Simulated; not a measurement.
# Cl2B, r2SCAN: a self-consistent calculation at fixed positions

Program: an electronic-structure code (development build), plane waves with its own PAW datasets. The cell is a known structure type with other elements put in, at an estimated volume. It was generated, and needn't be a real material.

## Input

Lengths are in Å, energies in eV and positions fractional. Keys for the starting density, mixing and convergence are left out.

```yaml
crystal:
  lattice:
    - [0.0, 3.194655, 3.194655]
    - [3.194655, 0.0, 3.194655]
    - [3.194655, 3.194655, 0.0]
  atoms:
    - { symbol: Cl, position: [0.25, 0.25, 0.25] }
    - { symbol: Cl, position: [0.75, 0.75, 0.75] }
    - { symbol: B, position: [0.0, 0.0, 0.0] }
kpoints:
  mp_grid: { grid: [5, 5, 5], shift: [0.0, 0.0, 0.0] }
magnetization:
  spin_polarized: false
scf:
  occupations: { method: fermi_dirac }
  lower_state_search: "off"
hamiltonian:
  pseudopotentials: { kind: paw }
  xc: r2scan
basis:
  ecutwfc: 500
```

## Result

- Free energy: -2319.9024 eV per cell, -773.3008 eV per atom (its zero depends on the PAW datasets)
- Energy extrapolated to zero smearing: -2319.8454 eV per cell
- Valence electrons: 17
- k-points at the start of the run: 10
- Spin: not polarised

Electrons near each atom are the smooth valence density's integral over a sphere (radii in Å: Cl 1.28, B 1.15). The spheres may overlap, only waves up to 11 Å⁻¹ are summed, and the values aren't ionic charges.

| Atom | Electrons |
|---|---|
| Cl 1 | 6.03 |
| Cl 2 | 6.03 |
| B 3 | 1.73 |

Long-wave Fourier components of the smooth valence density, as its integral over the cell times exp(-iG·r), in electrons:

| h k l | d, Å | Re | Im |
|---|---|---|---|
| 0 0 1 | 3.689 | 1.42 | 0.00 |
| 0 1 0 | 3.689 | 1.42 | 0.00 |
| 1 0 0 | 3.689 | 1.42 | 0.00 |
| 1 1 1 | 3.689 | 1.42 | 0.00 |
| 0 1 1 | 3.195 | -6.37 | 0.00 |
| 1 0 1 | 3.195 | -6.37 | 0.00 |
| 1 1 0 | 3.195 | -6.37 | 0.00 |
| 0 1 -1 | 2.259 | 4.46 | 0.00 |
| 1 0 -1 | 2.259 | 4.46 | 0.00 |
| 1 1 2 | 2.259 | 4.46 | 0.00 |
| 1 2 1 | 2.259 | 4.46 | 0.00 |
| 1 -1 0 | 2.259 | 4.46 | 0.00 |
| 2 1 1 | 2.259 | 4.46 | 0.00 |
| 0 1 2 | 1.926 | 0.23 | 0.00 |

This state isn't known to be the ground state.
